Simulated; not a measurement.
# Ba2O4, PBE: a self-consistent calculation at fixed positions

Program: an electronic-structure code (development build), plane waves with its own PAW datasets. The cell is strained, with displaced atoms. It was generated, and needn't be a real material.

## Input

Lengths are in Å, energies in eV and positions fractional. Keys for the starting density, mixing and convergence are left out.

```yaml
crystal:
  lattice:
    - [-1.892991, 1.91795, 3.296452]
    - [3.808177, -0.023805, 0.025684]
    - [1.845381, 5.704458, -3.295456]
  atoms:
    - { symbol: Ba, position: [0.975397, 0.961582, 0.988232] }
    - { symbol: Ba, position: [0.489969, 0.987932, 0.496294] }
    - { symbol: O, position: [0.112882, 0.437221, 0.291732] }
    - { symbol: O, position: [0.587095, 0.429948, 0.786154] }
    - { symbol: O, position: [0.396531, 0.60921, 0.193726] }
    - { symbol: O, position: [0.890451, 0.592444, 0.704447] }
kpoints:
  mp_grid: { grid: [5, 5, 3], shift: [0.0, 0.5, 0.0] }
magnetization:
  spin_polarized: false
scf:
  occupations: { method: fermi_dirac }
  lower_state_search: "off"
hamiltonian:
  pseudopotentials: { kind: paw }
  xc: pbe
basis:
  ecutwfc: 420
```

## Result

- Free energy: -14168.5646 eV per cell, -2361.4274 eV per atom (its zero depends on the PAW datasets)
- Energy extrapolated to zero smearing: -14168.5646 eV per cell
- Valence electrons: 44
- k-points at the start of the run: 38
- Spin: not polarised

Electrons near each atom are the smooth valence density's integral over a sphere (radii in Å: Ba 1.40, O 0.95). The spheres may overlap, only waves up to 11 Å⁻¹ are summed, and the values aren't ionic charges.

| Atom | Electrons |
|---|---|
| Ba 1 | 7.45 |
| Ba 2 | 7.44 |
| O 3 | 6.07 |
| O 4 | 6.03 |
| O 5 | 6.07 |
| O 6 | 6.03 |

Long-wave Fourier components of the smooth valence density, as its integral over the cell times exp(-iG·r), in electrons:

| h k l | d, Å | Re | Im |
|---|---|---|---|
| 0 0 1 | 6.604 | 0.16 | 0.55 |
| 1 0 0 | 3.819 | -0.63 | -0.06 |
| 0 1 0 | 3.320 | -7.96 | 3.05 |
| 1 0 -1 | 3.309 | 14.2 | 0.37 |
| 1 -1 0 | 3.305 | 0.16 | 0.06 |
| 1 0 1 | 3.303 | -6.82 | 0.44 |
| 0 0 2 | 3.302 | -7.56 | -0.38 |
| 0 1 1 | 3.293 | 0.37 | 0.88 |
| 1 -1 -1 | 3.281 | -6.31 | -2.11 |
| 0 1 -1 | 2.721 | -0.47 | 0.91 |
| 1 -1 1 | 2.711 | 21.6 | 2.68 |
| 0 1 2 | 2.677 | 21.4 | 0.82 |
| 1 -1 -2 | 2.672 | -0.33 | -0.40 |
| 1 0 -2 | 2.500 | 0.00 | -0.43 |

This state isn't known to be the ground state.
